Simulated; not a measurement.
# Ba3ReNb2O9, PBEsol: a self-consistent calculation at fixed positions

Program: an electronic-structure code (development build), plane waves with its own PAW datasets. The cell is a slab in vacuum. It was generated, and needn't be a real material.

## Input

Lengths are in Å, energies in eV and positions fractional. Keys for the starting density, mixing and convergence are left out.

```yaml
crystal:
  lattice:
    - [5.93269, 0.0, 0.0]
    - [-0.002, 7.284826, 0.0]
    - [0.0, 0.0, 22.00540857]
  atoms:
    - { symbol: Ba, position: [0.043012, 0.340461, 0.51542483] }
    - { symbol: Ba, position: [0.537435, 0.661542, 0.4408085] }
    - { symbol: Ba, position: [0.530132, 0.994218, 0.59693788] }
    - { symbol: Re, position: [0.534458, 0.486479, 0.5896995] }
    - { symbol: Nb, position: [0.037052, 0.824751, 0.51682922] }
    - { symbol: Nb, position: [0.539769, 0.186017, 0.44548626] }
    - { symbol: O, position: [0.053715, 0.989639, 0.59760537] }
    - { symbol: O, position: [0.788419, 0.998959, 0.48157784] }
    - { symbol: O, position: [0.30344, 0.994809, 0.48348379] }
    - { symbol: O, position: [0.035979, 0.67447, 0.44523661] }
    - { symbol: O, position: [0.290544, 0.684462, 0.55871105] }
    - { symbol: O, position: [0.805031, 0.68049, 0.55592492] }
    - { symbol: O, position: [0.303097, 0.342493, 0.40239463] }
    - { symbol: O, position: [0.529998, 0.317723, 0.51169364] }
    - { symbol: O, position: [0.785145, 0.327636, 0.40265861] }
kpoints:
  mp_grid: { grid: [3, 3, 1], shift: [0.5, 0.0, 0.0] }
magnetization:
  spin_polarized: false
scf:
  occupations: { method: fermi_dirac }
hamiltonian:
  pseudopotentials: { kind: paw }
  xc: pbesol
basis:
  ecutwfc: 420
efield:
  axis: 3
  dipole_correction: true
  amplitude: -0.058
```

## Result

- Free energy: -42366.4114 eV per cell, -2824.4274 eV per atom (its zero depends on the PAW datasets)
- Energy extrapolated to zero smearing: -42366.2127 eV per cell
- Valence electrons: 125
- k-points at the start of the run: 5
- Spin: not polarised

Electrons near each atom are the smooth valence density's integral over a sphere (radii in Å: Ba 1.40, Re 1.40, Nb 1.40, O 0.95). The spheres may overlap, only waves up to 11 Å⁻¹ are summed, and the values aren't ionic charges.

| Atom | Electrons |
|---|---|
| Ba 1 | 7.34 |
| Ba 2 | 7.33 |
| Ba 3 | 7.33 |
| Re 4 | 13.29 |
| Nb 5 | 11.83 |
| Nb 6 | 12.04 |
| O 7 | 5.50 |
| O 8 | 5.62 |
| O 9 | 5.63 |
| O 10 | 5.59 |
| O 11 | 5.60 |
| O 12 | 5.62 |
| O 13 | 5.48 |
| O 14 | 5.81 |
| O 15 | 5.48 |

Long-wave Fourier components of the smooth valence density, as its integral over the cell times exp(-iG·r), in electrons:

| h k l | d, Å | Re | Im |
|---|---|---|---|
| 0 0 1 | 22.005 | -113 | 5.74 |
| 0 0 2 | 11.003 | 82.9 | -8.50 |
| 0 0 3 | 7.335 | -44.5 | 7.11 |
| 0 1 0 | 7.285 | -2.69 | -0.29 |
| 0 1 1 | 6.916 | -7.14 | 1.41 |
| 0 1 -1 | 6.916 | 10.1 | -3.16 |
| 0 1 2 | 6.074 | 16.4 | 1.04 |
| 0 1 -2 | 6.074 | -12.9 | 6.21 |
| 1 0 0 | 5.933 | -13.9 | 1.85 |
| 1 0 1 | 5.728 | 11.6 | -2.93 |
| 1 0 -1 | 5.728 | 10.4 | 0.13 |
| 0 0 4 | 5.501 | 10.4 | -2.67 |
| 1 0 2 | 5.222 | -4.78 | 1.66 |
| 1 0 -2 | 5.222 | -2.21 | -1.15 |

This state isn't known to be the ground state.
